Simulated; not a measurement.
# CoO3Sr, r2SCAN +U: a self-consistent calculation at fixed positions

Program: an electronic-structure code (development build), plane waves with its own PAW datasets. The cell is a known structure type with other elements put in, at an estimated volume. It was generated, and needn't be a real material.

## Input

Lengths are in Å, energies in eV and positions fractional. Keys for the starting density, mixing and convergence are left out.

```yaml
crystal:
  lattice:
    - [3.86501716, 0.0, 0.0]
    - [0.0, 3.86501716, 0.0]
    - [0.0, 0.0, 3.86501716]
  atoms:
    - { symbol: Co, position: [0.0, 0.0, 0.0], spin: 5.0 }
    - { symbol: O, position: [0.5, 0.0, 0.0] }
    - { symbol: O, position: [0.0, 0.5, 0.0] }
    - { symbol: O, position: [0.0, 0.0, 0.5] }
    - { symbol: Sr, position: [0.5, 0.5, 0.5] }
kpoints:
  mp_grid: { grid: [5, 5, 5], shift: [0.5, 0.5, 0.5] }
magnetization:
  spin_polarized: true
scf:
  occupations: { method: gaussian, width: 0.013 }
hamiltonian:
  pseudopotentials: { kind: paw }
  xc: r2scan
  hubbard:
    projectors: all-electron-ortho-atomic
    sites: [{ species: Co, l: d, u_eff: 2.25 }]
basis:
  ecutwfc: 500
```

## Result

- Free energy: -10392.9459 eV per cell, -2078.5892 eV per atom (its zero depends on the PAW datasets)
- Energy extrapolated to zero smearing: -10392.9458 eV per cell
- Valence electrons: 45
- k-points at the start of the run: 63 (the crystal's symmetry wasn't imposed)
- Spin: collinear
- Total spin moment of the cell: about 3.2 μB

Electrons near each atom are the smooth valence density's integral over a sphere (radii in Å: Co 1.39, O 0.95, Sr 1.40). The spheres may overlap, only waves up to 11 Å⁻¹ are summed, and the values aren't ionic charges. The spin moments are the program's own, from other spheres that don't overlap.

| Atom | Electrons | Spin moment, μB |
|---|---|---|
| Co 1 | 17.38 | 2.57 |
| O 2 | 5.68 | 0.16 |
| O 3 | 5.68 | 0.16 |
| O 4 | 5.68 | 0.16 |
| Sr 5 | 7.99 | 0.00 |

Eigenvalues of the Hubbard occupation matrices (spin up; spin down):

- Co 1 3d: 0.89 0.89 1.00 1.00 1.00; 0.22 0.23 0.36 0.36 0.99

Long-wave Fourier components of the smooth valence density, as its integral over the cell times exp(-iG·r), in electrons:

| h k l | d, Å | Re | Im |
|---|---|---|---|
| 0 0 1 | 3.865 | 12.7 | 0.00 |
| 0 1 0 | 3.865 | 12.7 | 0.00 |
| 1 0 0 | 3.865 | 12.7 | 0.00 |
| 0 1 1 | 2.733 | 11.6 | 0.00 |
| 0 1 -1 | 2.733 | 11.5 | 0.00 |
| 1 0 1 | 2.733 | 11.6 | 0.00 |
| 1 0 -1 | 2.733 | 11.5 | 0.00 |
| 1 1 0 | 2.733 | 11.5 | 0.00 |
| 1 -1 0 | 2.733 | 11.6 | 0.00 |
| 1 1 1 | 2.232 | -3.05 | 0.00 |
| 1 1 -1 | 2.232 | -3.12 | 0.00 |
| 1 -1 1 | 2.232 | -3.05 | 0.00 |
| 1 -1 -1 | 2.232 | -3.05 | 0.00 |
| 0 0 2 | 1.933 | 19.9 | 0.00 |

This state isn't known to be the ground state.
